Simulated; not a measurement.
# Nb2Te8, LDA: a self-consistent calculation at fixed positions

Program: an electronic-structure code (development build), plane waves with its own PAW datasets. The cell matches entry 2101236 of the Crystallography Open Database, at 1.050 times its volume per atom.

## Input

Lengths are in Å, energies in eV and positions fractional. Keys for the starting density, mixing and convergence are left out.

```yaml
crystal:
  lattice:
    - [6.58967392, 0.0, 0.0]
    - [0.0, 6.58967392, 0.0]
    - [0.0, 0.0, 6.93341229]
  atoms:
    - { symbol: Nb, position: [0.0, 0.0, 0.25] }
    - { symbol: Nb, position: [0.0, 0.0, 0.75] }
    - { symbol: Te, position: [0.2359, 0.0921, 0.0] }
    - { symbol: Te, position: [0.9079, 0.2359, 0.0] }
    - { symbol: Te, position: [0.7641, 0.9079, 0.0] }
    - { symbol: Te, position: [0.0921, 0.7641, 0.0] }
    - { symbol: Te, position: [0.2359, 0.9079, 0.5] }
    - { symbol: Te, position: [0.9079, 0.7641, 0.5] }
    - { symbol: Te, position: [0.7641, 0.0921, 0.5] }
    - { symbol: Te, position: [0.0921, 0.2359, 0.5] }
kpoints:
  mp_grid: { grid: [3, 3, 3], shift: [0.0, 0.0, 0.5] }
magnetization:
  spin_polarized: false
scf:
  occupations: { method: gaussian, width: 0.2544 }
  lower_state_search: "off"
hamiltonian:
  pseudopotentials: { kind: paw }
  xc: lda
basis:
  ecutwfc: 420
```

## Result

- Free energy: -63474.1033 eV per cell, -6347.4103 eV per atom (its zero depends on the PAW datasets)
- Energy extrapolated to zero smearing: -63473.9800 eV per cell
- Valence electrons: 154
- k-points at the start of the run: 6
- Spin: not polarised

Electrons near each atom are the smooth valence density's integral over a sphere (radii in Å: Nb 1.40, Te 1.40). The spheres may overlap, only waves up to 11 Å⁻¹ are summed, and the values aren't ionic charges.

| Atom | Electrons |
|---|---|
| Nb 1 | 13.44 |
| Nb 2 | 13.44 |
| Te 3 | 15.00 |
| Te 4 | 15.00 |
| Te 5 | 15.00 |
| Te 6 | 15.00 |
| Te 7 | 15.00 |
| Te 8 | 15.00 |
| Te 9 | 15.00 |
| Te 10 | 15.00 |

Long-wave Fourier components of the smooth valence density, as its integral over the cell times exp(-iG·r), in electrons:

| h k l | d, Å | Re | Im |
|---|---|---|---|
| 0 1 0 | 6.590 | 74.5 | 0.00 |
| 1 0 0 | 6.590 | 74.5 | 0.00 |
| 1 1 0 | 4.660 | 27.3 | 0.00 |
| 1 -1 0 | 4.660 | 27.3 | 0.00 |
| 0 0 2 | 3.467 | 68.0 | 0.00 |
| 0 2 0 | 3.295 | -7.95 | 0.00 |
| 2 0 0 | 3.295 | -7.95 | 0.00 |
| 0 1 2 | 3.068 | 21.0 | 0.00 |
| 0 1 -2 | 3.068 | 21.0 | 0.00 |
| 1 0 2 | 3.068 | 21.0 | 0.00 |
| 1 0 -2 | 3.068 | 21.0 | 0.00 |
| 1 2 0 | 2.947 | -15.3 | 0.00 |
| 1 -2 0 | 2.947 | -15.3 | 0.00 |
| 2 1 0 | 2.947 | -15.3 | 0.00 |

This state isn't known to be the ground state.
